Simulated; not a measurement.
# O7Mn2As2, r2SCAN: a self-consistent calculation at fixed positions

Program: an electronic-structure code (development build), plane waves with its own PAW datasets. The cell is a known structure type with other elements put in, at an estimated volume. It was generated, and needn't be a real material.

## Input

Lengths are in Å, energies in eV and positions fractional. Keys for the starting density, mixing and convergence are left out.

```yaml
crystal:
  lattice:
    - [3.41362, 4.417626, 0.0]
    - [3.41362, -4.417626, 0.0]
    - [1.024611, 0.0, -4.561399]
  atoms:
    - { symbol: O, position: [0.0, 0.0, 0.0] }
    - { symbol: O, position: [0.388, 0.078, 0.292] }
    - { symbol: O, position: [0.922, 0.612, 0.708] }
    - { symbol: O, position: [0.612, 0.922, 0.708] }
    - { symbol: O, position: [0.078, 0.388, 0.292] }
    - { symbol: Mn, position: [0.307, 0.693, 0.5] }
    - { symbol: Mn, position: [0.693, 0.307, 0.5] }
    - { symbol: As, position: [0.21, 0.21, 0.108] }
    - { symbol: As, position: [0.79, 0.79, 0.892] }
    - { symbol: O, position: [0.392, 0.392, 0.767] }
    - { symbol: O, position: [0.608, 0.608, 0.233] }
kpoints:
  mp_grid: { grid: [4, 4, 4], shift: [0.0, 0.0, 0.0] }
magnetization:
  spin_polarized: false
scf:
  occupations: { method: fermi_dirac }
  lower_state_search: "off"
hamiltonian:
  pseudopotentials: { kind: paw }
  xc: r2scan
basis:
  ecutwfc: 500
```

## Result

- Free energy: -21508.3659 eV per cell, -1955.3060 eV per atom (its zero depends on the PAW datasets)
- Energy extrapolated to zero smearing: -21508.1391 eV per cell
- Valence electrons: 102
- k-points at the start of the run: 24
- Spin: not polarised

Electrons near each atom are the smooth valence density's integral over a sphere (radii in Å: O 0.95, Mn 1.40, As 1.40). The spheres may overlap, only waves up to 11 Å⁻¹ are summed, and the values aren't ionic charges.

| Atom | Electrons |
|---|---|
| O 1 | 6.13 |
| O 2 | 5.83 |
| O 3 | 5.83 |
| O 4 | 5.83 |
| O 5 | 5.83 |
| Mn 6 | 14.14 |
| Mn 7 | 14.14 |
| As 8 | 17.03 |
| As 9 | 17.03 |
| O 10 | 5.72 |
| O 11 | 5.72 |

Long-wave Fourier components of the smooth valence density, as its integral over the cell times exp(-iG·r), in electrons:

| h k l | d, Å | Re | Im |
|---|---|---|---|
| 0 1 0 | 5.319 | -4.74 | 0.00 |
| 1 0 0 | 5.319 | -4.74 | 0.00 |
| 0 0 1 | 4.561 | -5.32 | 0.00 |
| 1 -1 0 | 4.418 | 13.1 | 0.00 |
| 1 0 1 | 3.807 | -1.78 | 0.00 |
| 0 1 1 | 3.807 | -1.78 | 0.00 |
| 1 1 0 | 3.331 | -8.26 | 0.00 |
| 0 1 -1 | 3.197 | 31.4 | 0.00 |
| 1 0 -1 | 3.197 | 31.4 | 0.00 |
| 1 -1 1 | 3.173 | 39.1 | 0.00 |
| 1 -1 -1 | 3.173 | 39.1 | 0.00 |
| 1 1 1 | 3.024 | -43.2 | 0.00 |
| 1 -2 0 | 2.694 | 17.5 | 0.00 |
| 2 -1 0 | 2.694 | 17.5 | 0.00 |

This state isn't known to be the ground state.
